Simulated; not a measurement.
# AsHf2, LDA +U with spin-orbit coupling: a self-consistent calculation at fixed positions

Program: an electronic-structure code (development build), plane waves with its own PAW datasets. The cell is a crystal's, with a point defect. It was generated, and needn't be a real material.

## Input

Lengths are in Å, energies in eV and positions fractional. Keys for the starting density, mixing and convergence are left out.

```yaml
crystal:
  lattice:
    - [-2.756512, 5.54735, 2.765767]
    - [2.790858, -0.006986, 2.814085]
    - [2.757586, 2.761068, 0.026287]
  atoms:
    - { symbol: As, position: [0.749676, 0.266425, 0.497694] }
    - { symbol: Hf, position: [0.008734, 0.00513, 0.995107] }
    - { symbol: Hf, position: [0.507885, 0.516975, 0.978634] }
kpoints:
  mp_grid: { grid: [3, 5, 6], shift: [0.0, 0.5, 0.5] }
magnetization:
  noncollinear: true
  spin_orbit: true
scf:
  occupations: { method: fermi_dirac, width: 0.0418 }
hamiltonian:
  pseudopotentials: { kind: paw_fr }
  xc: lda
  hubbard:
    projectors: all-electron-ortho-atomic
    sites: [{ species: Hf, l: d, u_eff: 7.7 }]
basis:
  ecutwfc: 420
```

## Result

- Free energy: -35749.8503 eV per cell, -11916.6168 eV per atom (its zero depends on the PAW datasets)
- Energy extrapolated to zero smearing: -35749.8486 eV per cell
- Valence electrons: 67
- k-points at the start of the run: 45
- Spin: spinor wavefunctions, with every site's spin moment under 0.01 μB

Electrons near each atom are the smooth valence density's integral over a sphere (radii in Å: As 1.40, Hf 1.40). The spheres may overlap, only waves up to 11 Å⁻¹ are summed, and the values aren't ionic charges.

| Atom | Electrons |
|---|---|
| As 1 | 14.46 |
| Hf 2 | 23.75 |
| Hf 3 | 23.79 |

Eigenvalues of the Hubbard occupation matrices (spin and orbital together):

- Hf 2 5d: 0.05 0.05 0.06 0.06 0.10 0.10 0.16 0.16 0.89 0.89
- Hf 3 5d: 0.06 0.06 0.07 0.07 0.11 0.11 0.17 0.17 0.87 0.87

Long-wave Fourier components of the smooth valence density, as its integral over the cell times exp(-iG·r), in electrons:

| h k l | d, Å | Re | Im |
|---|---|---|---|
| 1 0 0 | 6.383 | -0.03 | 13.5 |
| 0 1 0 | 3.376 | -0.91 | -9.54 |
| 0 1 1 | 3.349 | 0.81 | 10.3 |
| 1 0 1 | 3.330 | 0.24 | -12.9 |
| 1 -1 0 | 3.228 | 25.7 | -0.55 |
| 1 1 1 | 3.217 | 25.7 | -0.45 |
| 2 0 0 | 3.191 | 25.1 | -3.79 |
| 0 0 1 | 3.177 | 25.2 | 2.81 |
| 1 1 0 | 2.788 | 42.4 | -4.99 |
| 2 0 1 | 2.769 | 42.4 | -0.55 |
| 1 -1 -1 | 2.765 | 42.3 | -1.25 |
| 2 1 1 | 2.555 | -0.88 | -9.49 |
| 2 -1 0 | 2.554 | 1.01 | -10.2 |
| 1 0 -1 | 2.523 | 0.12 | -7.29 |

This state isn't known to be the ground state.
